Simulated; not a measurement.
# K2Te2Si2, a composed functional: a self-consistent calculation at fixed positions

Program: an electronic-structure code (development build), plane waves with its own PAW datasets. The cell is disordered. It was generated, and needn't be a real material.

## Input

Lengths are in Å, energies in eV and positions fractional. Keys for the starting density, mixing and convergence are left out.

```yaml
crystal:
  lattice:
    - [5.970242, 0.616983, 0.296871]
    - [0.586939, 5.844411, -0.429156]
    - [0.724738, 0.348358, 5.481009]
  atoms:
    - { symbol: K, position: [0.649684, 0.122676, 0.765816] }
    - { symbol: K, position: [0.371882, 0.700267, 0.176022] }
    - { symbol: Te, position: [0.041547, 0.295799, 0.189286] }
    - { symbol: Te, position: [0.14086, 0.425993, 0.669041] }
    - { symbol: Si, position: [0.712033, 0.608169, 0.559058] }
    - { symbol: Si, position: [0.830888, 0.891121, 0.226312] }
kpoints:
  mp_grid: { grid: [3, 3, 4], shift: [0.0, 0.0, 0.0] }
magnetization:
  spin_polarized: false
scf:
  occupations: { method: gaussian, width: 0.0429 }
  lower_state_search: "off"
hamiltonian:
  pseudopotentials: { kind: paw }
  xc: { exchange: r2scan, correlation: pbesol }
basis:
  ecutwfc: 500
```

## Result

- Free energy: -18381.4099 eV per cell, -3063.5683 eV per atom (its zero depends on the PAW datasets)
- Energy extrapolated to zero smearing: -18381.4088 eV per cell
- Valence electrons: 58
- k-points at the start of the run: 19
- Spin: not polarised

Electrons near each atom are the smooth valence density's integral over a sphere (radii in Å: K 1.40, Te 1.40, Si 1.40). The spheres may overlap, only waves up to 11 Å⁻¹ are summed, and the values aren't ionic charges.

| Atom | Electrons |
|---|---|
| K 1 | 7.89 |
| K 2 | 7.88 |
| Te 3 | 14.05 |
| Te 4 | 14.12 |
| Si 5 | 3.00 |
| Si 6 | 3.01 |

Long-wave Fourier components of the smooth valence density, as its integral over the cell times exp(-iG·r), in electrons:

| h k l | d, Å | Re | Im |
|---|---|---|---|
| 1 0 0 | 5.786 | 13.0 | -8.06 |
| 0 1 0 | 5.770 | -12.9 | -13.5 |
| 0 0 1 | 5.441 | 0.25 | -1.72 |
| 1 1 0 | 4.568 | -12.2 | -1.42 |
| 1 0 1 | 4.398 | -4.06 | -4.92 |
| 0 1 -1 | 4.028 | 0.39 | 1.76 |
| 0 1 1 | 3.892 | 9.51 | -2.13 |
| 1 -1 0 | 3.729 | -8.37 | 27.6 |
| 1 1 1 | 3.729 | -12.7 | -11.8 |
| 1 0 -1 | 3.636 | 1.80 | 4.89 |
| 1 1 -1 | 3.306 | 22.7 | 2.27 |
| 1 -1 1 | 3.306 | 3.33 | -3.45 |
| 2 0 0 | 2.893 | 3.05 | -13.0 |
| 1 -1 -1 | 2.889 | -5.48 | 6.40 |

This state isn't known to be the ground state.
